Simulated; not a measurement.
# Hg2As4O12, PBE: a self-consistent calculation at fixed positions

Program: an electronic-structure code (development build), plane waves with its own PAW datasets. The cell is a slab in vacuum. It was generated, and needn't be a real material.

## Input

Lengths are in Å, energies in eV and positions fractional. Keys for the starting density, mixing and convergence are left out.

```yaml
crystal:
  lattice:
    - [5.142002, 0.0, 0.0]
    - [-0.007614, 5.143143, 0.0]
    - [0.0, 0.0, 23.20301404]
  atoms:
    - { symbol: Hg, position: [0.99172, 0.910799, 0.35021874] }
    - { symbol: Hg, position: [0.929504, 0.490648, 0.52975632] }
    - { symbol: As, position: [0.440491, 0.976932, 0.46862867] }
    - { symbol: As, position: [0.389986, 0.538748, 0.65433612] }
    - { symbol: As, position: [0.490083, 0.421467, 0.41121803] }
    - { symbol: As, position: [0.425484, 0.999189, 0.58475378] }
    - { symbol: O, position: [0.295083, 0.313052, 0.34566388] }
    - { symbol: O, position: [0.224843, 0.875384, 0.52615911] }
    - { symbol: O, position: [0.249272, 0.766198, 0.4120092] }
    - { symbol: O, position: [0.146722, 0.30246, 0.59207578] }
    - { symbol: O, position: [0.196332, 0.267586, 0.46074811] }
    - { symbol: O, position: [0.181111, 0.830586, 0.63798609] }
    - { symbol: O, position: [0.643874, 0.640503, 0.46054895] }
    - { symbol: O, position: [0.567385, 0.222179, 0.64344336] }
    - { symbol: O, position: [0.702154, 0.540686, 0.34763597] }
    - { symbol: O, position: [0.65057, 0.110004, 0.53482618] }
    - { symbol: O, position: [0.658262, 0.123825, 0.41333481] }
    - { symbol: O, position: [0.615812, 0.660035, 0.5953906] }
kpoints:
  mp_grid: { grid: [4, 4, 1], shift: [0.0, 0.0, 0.0] }
magnetization:
  spin_polarized: false
scf:
  occupations: { method: fermi_dirac }
hamiltonian:
  pseudopotentials: { kind: paw }
  xc: pbe
basis:
  ecutwfc: 420
efield:
  axis: 3
  dipole_correction: true
  amplitude: 0.234
```

## Result

- Free energy: -53840.1772 eV per cell, -2991.1210 eV per atom (its zero depends on the PAW datasets)
- Energy extrapolated to zero smearing: -53840.0218 eV per cell
- Valence electrons: 172
- k-points at the start of the run: 10
- Spin: not polarised

Electrons near each atom are the smooth valence density's integral over a sphere (radii in Å: Hg 1.40, As 1.40, O 0.95). The spheres may overlap, only waves up to 11 Å⁻¹ are summed, and the values aren't ionic charges.

| Atom | Electrons |
|---|---|
| Hg 1 | 18.34 |
| Hg 2 | 18.47 |
| As 3 | 15.25 |
| As 4 | 14.46 |
| As 5 | 15.47 |
| As 6 | 15.47 |
| O 7 | 5.42 |
| O 8 | 5.76 |
| O 9 | 5.62 |
| O 10 | 5.53 |
| O 11 | 5.57 |
| O 12 | 5.58 |
| O 13 | 5.70 |
| O 14 | 5.62 |
| O 15 | 5.43 |
| O 16 | 5.74 |
| O 17 | 5.76 |
| O 18 | 5.62 |

Long-wave Fourier components of the smooth valence density, as its integral over the cell times exp(-iG·r), in electrons:

| h k l | d, Å | Re | Im |
|---|---|---|---|
| 0 0 1 | 23.203 | -137 | -4.18 |
| 0 0 2 | 11.601 | 58.2 | 3.99 |
| 0 0 3 | 7.734 | 12.1 | 0.50 |
| 0 0 4 | 5.801 | -35.8 | -4.93 |
| 0 1 0 | 5.143 | -0.93 | 2.67 |
| 1 0 0 | 5.142 | -26.7 | -17.2 |
| 0 1 1 | 5.021 | -0.09 | -8.44 |
| 0 1 -1 | 5.021 | -1.06 | 7.50 |
| 1 0 1 | 5.020 | 31.5 | -1.84 |
| 1 0 -1 | 5.020 | 13.7 | 25.8 |
| 0 1 2 | 4.702 | 3.35 | 3.23 |
| 0 1 -2 | 4.702 | 3.26 | -11.0 |
| 1 0 2 | 4.701 | -21.7 | 10.8 |
| 1 0 -2 | 4.701 | -2.15 | -11.4 |

This state isn't known to be the ground state.
